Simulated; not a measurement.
# K8F20Sb4, a composed functional: a self-consistent calculation at fixed positions

Program: an electronic-structure code (development build), plane waves with its own PAW datasets. The cell is a slab in vacuum. It was generated, and needn't be a real material.

## Input

Lengths are in Å, energies in eV and positions fractional. Keys for the starting density, mixing and convergence are left out.

```yaml
crystal:
  lattice:
    - [7.430075, 0.0, 0.0]
    - [-0.262623, 6.345309, 0.0]
    - [0.0, 0.0, 23.799362]
  atoms:
    - { symbol: K, position: [0.520676, 0.746599, 0.013665] }
    - { symbol: K, position: [0.842919, 0.700859, 0.250095] }
    - { symbol: K, position: [0.685142, 0.234036, 0.131427] }
    - { symbol: K, position: [0.023771, 0.193127, 0.371549] }
    - { symbol: F, position: [0.991587, 0.935654, 0.156222] }
    - { symbol: F, position: [0.33155, 0.899422, 0.398226] }
    - { symbol: F, position: [0.564093, 0.436238, 0.228687] }
    - { symbol: F, position: [0.897232, 0.397396, 0.466583] }
    - { symbol: F, position: [0.378651, 0.030545, 0.101592] }
    - { symbol: F, position: [0.723345, 0.994404, 0.33938] }
    - { symbol: F, position: [0.821104, 0.516962, 0.04076] }
    - { symbol: F, position: [0.160356, 0.49507, 0.285584] }
    - { symbol: F, position: [0.555408, 0.99952, 0.224458] }
    - { symbol: F, position: [0.904849, 0.964364, 0.465158] }
    - { symbol: F, position: [0.976391, 0.517912, 0.156858] }
    - { symbol: F, position: [0.322777, 0.474011, 0.398353] }
    - { symbol: F, position: [0.834102, 0.968769, 0.043786] }
    - { symbol: F, position: [0.167251, 0.93107, 0.285415] }
    - { symbol: F, position: [0.381293, 0.444988, 0.097558] }
    - { symbol: F, position: [0.723928, 0.42212, 0.339822] }
    - { symbol: F, position: [0.721538, 0.727256, 0.12622] }
    - { symbol: F, position: [0.063313, 0.697981, 0.367215] }
    - { symbol: F, position: [0.478812, 0.25122, 0.016286] }
    - { symbol: F, position: [0.825587, 0.215043, 0.252234] }
    - { symbol: K, position: [0.163837, 0.221626, 0.208091] }
    - { symbol: K, position: [0.495724, 0.18025, 0.444327] }
    - { symbol: K, position: [0.379058, 0.73105, 0.175981] }
    - { symbol: K, position: [0.720686, 0.67901, 0.417384] }
    - { symbol: Sb, position: [0.948848, 0.736006, 0.095699] }
    - { symbol: Sb, position: [0.298927, 0.695742, 0.335213] }
    - { symbol: Sb, position: [0.256911, 0.246568, 0.050939] }
    - { symbol: Sb, position: [0.585184, 0.196633, 0.290437] }
kpoints:
  mp_grid: { grid: [3, 3, 1], shift: [0.5, 0.5, 0.0] }
magnetization:
  spin_polarized: false
scf:
  occupations: { method: fermi_dirac }
  lower_state_search: "off"
hamiltonian:
  pseudopotentials: { kind: paw }
  xc: { exchange: r2scan, correlation: pbe }
basis:
  ecutwfc: 500
```

## Result

- Free energy: -54554.5016 eV per cell, -1704.8282 eV per atom (its zero depends on the PAW datasets)
- Energy extrapolated to zero smearing: -54554.3694 eV per cell
- Valence electrons: 272
- k-points at the start of the run: 5
- Spin: not polarised

Electrons near each atom are the smooth valence density's integral over a sphere (radii in Å: K 1.40, F 0.96, Sb 1.40). The spheres may overlap, only waves up to 11 Å⁻¹ are summed, and the values aren't ionic charges.

| Atom | Electrons |
|---|---|
| K 1 | 7.80 |
| K 2 | 7.82 |
| K 3 | 7.82 |
| K 4 | 7.82 |
| F 5 | 6.81 |
| F 6 | 6.79 |
| F 7 | 6.76 |
| F 8 | 6.60 |
| F 9 | 6.76 |
| F 10 | 6.76 |
| F 11 | 6.74 |
| F 12 | 6.80 |
| F 13 | 6.80 |
| F 14 | 6.60 |
| F 15 | 6.78 |
| F 16 | 6.76 |
| F 17 | 6.73 |
| F 18 | 6.75 |
| F 19 | 6.81 |
| F 20 | 6.76 |
| F 21 | 6.85 |
| F 22 | 6.80 |
| F 23 | 6.81 |
| F 24 | 6.78 |
| K 25 | 7.86 |
| K 26 | 7.83 |
| K 27 | 7.87 |
| K 28 | 7.87 |
| Sb 29 | 13.63 |
| Sb 30 | 13.45 |
| Sb 31 | 13.50 |
| Sb 32 | 13.25 |

Long-wave Fourier components of the smooth valence density, as the integral over the cell of the density times exp(-iG·r), in electrons:

| h k l | d, Å | Re | Im |
|---|---|---|---|
| 0 0 1 | 23.799 | 19.8 | -179 |
| 0 0 2 | 11.900 | -10.5 | -2.68 |
| 0 0 3 | 7.933 | 26.5 | -56.2 |
| 1 0 0 | 7.424 | -4.00 | 10.4 |
| 1 0 1 | 7.087 | -3.34 | 0.91 |
| 1 0 -1 | 7.087 | -12.2 | -0.61 |
| 0 1 0 | 6.345 | -1.00 | -0.87 |
| 1 0 2 | 6.298 | 7.91 | -3.73 |
| 1 0 -2 | 6.298 | -8.31 | 7.83 |
| 0 1 1 | 6.131 | 0.94 | 0.70 |
| 0 1 -1 | 6.131 | -2.88 | -0.74 |
| 0 0 4 | 5.950 | -11.8 | -26.5 |
| 0 1 2 | 5.599 | -0.44 | -2.71 |
| 0 1 -2 | 5.599 | -1.06 | 0.35 |

This state isn't known to be the ground state.
